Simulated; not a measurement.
# Co4Br4H4Hg4, PBE: a self-consistent calculation at fixed positions

Program: an electronic-structure code (development build), plane waves with its own PAW datasets. The cell is disordered. It was generated, and needn't be a real material.

## Input

Lengths are in Å, energies in eV and positions fractional. Keys for the starting density, mixing and convergence are left out.

```yaml
crystal:
  lattice:
    - [6.857907, 0.164436, 0.38706]
    - [1.057424, 7.737012, -0.062366]
    - [0.538668, -1.950795, 6.04088]
  atoms:
    - { symbol: Co, position: [0.23533, 0.477212, 0.52039] }
    - { symbol: Co, position: [0.231206, 0.077031, 0.56105] }
    - { symbol: Co, position: [0.091108, 0.444508, 0.014872] }
    - { symbol: Co, position: [0.845405, 0.015186, 0.791491] }
    - { symbol: Br, position: [0.53287, 0.00163, 0.139877] }
    - { symbol: Br, position: [0.995336, 0.816729, 0.32242] }
    - { symbol: Br, position: [0.357368, 0.80937, 0.775289] }
    - { symbol: Br, position: [0.412271, 0.661808, 0.127872] }
    - { symbol: H, position: [0.351101, 0.263887, 0.131685] }
    - { symbol: H, position: [0.763747, 0.186052, 0.433511] }
    - { symbol: H, position: [0.768452, 0.754264, 0.104307] }
    - { symbol: H, position: [0.51049, 0.632344, 0.435292] }
    - { symbol: Hg, position: [0.679741, 0.348918, 0.194722] }
    - { symbol: Hg, position: [0.089619, 0.110122, 0.149374] }
    - { symbol: Hg, position: [0.515963, 0.304227, 0.761608] }
    - { symbol: Hg, position: [0.764035, 0.567743, 0.650964] }
kpoints:
  mp_grid: { grid: [3, 3, 3], shift: [0.5, 0.5, 0.5] }
magnetization:
  spin_polarized: false
scf:
  occupations: { method: fermi_dirac }
  lower_state_search: "off"
hamiltonian:
  pseudopotentials: { kind: paw }
  xc: pbe
basis:
  ecutwfc: 420
```

## Result

- Free energy: -86936.9624 eV per cell, -5433.5601 eV per atom (its zero depends on the PAW datasets)
- Energy extrapolated to zero smearing: -86936.4538 eV per cell
- Valence electrons: 180
- k-points at the start of the run: 14
- Spin: not polarised

Electrons near each atom are the smooth valence density's integral over a sphere (radii in Å: Co 1.39, Br 1.40, H 0.66, Hg 1.40). The spheres may overlap, only waves up to 11 Å⁻¹ are summed, and the values aren't ionic charges.

| Atom | Electrons |
|---|---|
| Co 1 | 15.83 |
| Co 2 | 15.88 |
| Co 3 | 15.84 |
| Co 4 | 15.88 |
| Br 5 | 6.01 |
| Br 6 | 5.95 |
| Br 7 | 6.00 |
| Br 8 | 6.03 |
| H 9 | 0.50 |
| H 10 | 0.50 |
| H 11 | 0.45 |
| H 12 | 0.47 |
| Hg 13 | 18.49 |
| Hg 14 | 18.47 |
| Hg 15 | 18.47 |
| Hg 16 | 18.46 |

Long-wave Fourier components of the smooth valence density, as its integral over the cell times exp(-iG·r), in electrons:

| h k l | d, Å | Re | Im |
|---|---|---|---|
| 0 1 0 | 7.287 | -13.0 | -37.1 |
| 1 0 0 | 6.662 | 7.08 | -5.68 |
| 0 0 1 | 5.969 | 2.52 | 12.8 |
| 0 1 -1 | 5.602 | 11.3 | -8.81 |
| 1 1 0 | 5.524 | 11.0 | -3.69 |
| 1 0 1 | 4.933 | -2.87 | -0.57 |
| 1 -1 0 | 4.473 | 18.7 | -12.1 |
| 1 -1 1 | 4.324 | -8.07 | 29.8 |
| 1 1 -1 | 4.253 | 24.6 | 9.87 |
| 1 0 -1 | 4.079 | 17.0 | 22.3 |
| 0 1 1 | 4.018 | 0.41 | -11.2 |
| 1 1 1 | 3.882 | -10.4 | -6.53 |
| 0 2 -1 | 3.693 | -16.6 | 1.60 |
| 0 2 0 | 3.643 | 35.7 | -2.69 |

This state isn't known to be the ground state.
